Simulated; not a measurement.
# Na5S3CoO2La2F2, r2SCAN: a self-consistent calculation at fixed positions

Program: an electronic-structure code (development build), plane waves with its own PAW datasets. The cell is a stack of two films. It was generated, and needn't be a real material.

## Input

Lengths are in Å, energies in eV and positions fractional. Keys for the starting density, mixing and convergence are left out.

```yaml
crystal:
  lattice:
    - [7.684349, 0.001668, -0.086134]
    - [-0.000893, -4.242768, 0.034979]
    - [-0.098998, -0.075104, 8.941651]
  atoms:
    - { symbol: Na, position: [0.97309, 0.654817, 0.129366] }
    - { symbol: S, position: [0.966503, 0.161463, 0.388327] }
    - { symbol: Na, position: [0.713917, 0.14684, 0.137602] }
    - { symbol: Na, position: [0.724365, 0.640708, 0.398376] }
    - { symbol: Na, position: [0.203167, 0.149545, 0.134893] }
    - { symbol: Na, position: [0.214586, 0.631044, 0.380613] }
    - { symbol: Co, position: [0.457284, 0.645586, 0.119508] }
    - { symbol: O, position: [0.672842, 0.631709, 0.12318] }
    - { symbol: O, position: [0.236342, 0.621581, 0.127887] }
    - { symbol: La, position: [0.369135, 0.136557, 0.760783] }
    - { symbol: La, position: [0.904032, 0.648552, 0.777633] }
    - { symbol: S, position: [0.697681, 0.099362, 0.903082] }
    - { symbol: S, position: [0.595975, 0.623672, 0.626612] }
    - { symbol: F, position: [0.193339, 0.615301, 0.688475] }
    - { symbol: F, position: [0.065245, 0.13077, 0.850196] }
kpoints:
  mp_grid: { grid: [3, 4, 2], shift: [0.0, 0.5, 0.5] }
magnetization:
  spin_polarized: false
scf:
  occupations: { method: gaussian, width: 0.1126 }
  lower_state_search: "off"
hamiltonian:
  pseudopotentials: { kind: paw }
  xc: r2scan
basis:
  ecutwfc: 500
```

## Result

- Free energy: -30591.2984 eV per cell, -2039.4199 eV per atom (its zero depends on the PAW datasets)
- Energy extrapolated to zero smearing: -30591.2379 eV per cell
- Valence electrons: 128
- k-points at the start of the run: 12
- Spin: not polarised

Electrons near each atom are the smooth valence density's integral over a sphere (radii in Å: Na 1.40, S 1.32, Co 1.39, O 0.95, La 1.40, F 0.96). The spheres may overlap, only waves up to 11 Å⁻¹ are summed, and the values aren't ionic charges.

| Atom | Electrons |
|---|---|
| Na 1 | 8.56 |
| S 2 | 5.27 |
| Na 3 | 8.94 |
| Na 4 | 8.50 |
| Na 5 | 8.60 |
| Na 6 | 8.32 |
| Co 7 | 17.93 |
| O 8 | 5.77 |
| O 9 | 5.79 |
| La 10 | 8.07 |
| La 11 | 8.17 |
| S 12 | 5.51 |
| S 13 | 5.43 |
| F 14 | 6.75 |
| F 15 | 6.75 |

Long-wave Fourier components of the smooth valence density, as its integral over the cell times exp(-iG·r), in electrons:

| h k l | d, Å | Re | Im |
|---|---|---|---|
| 0 0 1 | 8.939 | 24.3 | -15.3 |
| 1 0 0 | 7.683 | 0.45 | -4.26 |
| 1 0 -1 | 5.892 | -8.08 | -6.95 |
| 1 0 1 | 5.763 | -3.61 | 5.28 |
| 0 0 2 | 4.470 | -16.0 | -24.4 |
| 0 1 0 | 4.242 | -18.9 | 21.3 |
| 1 0 -2 | 3.901 | 1.88 | -10.5 |
| 0 1 1 | 3.858 | 17.9 | 7.95 |
| 2 0 0 | 3.841 | -12.3 | -10.4 |
| 1 0 2 | 3.826 | -12.3 | 27.5 |
| 0 1 -1 | 3.808 | -6.59 | -15.0 |
| 1 -1 0 | 3.714 | 5.92 | 9.69 |
| 1 1 0 | 3.713 | 5.20 | -4.45 |
| 2 0 -1 | 3.558 | 12.3 | -5.94 |

This state isn't known to be the ground state.
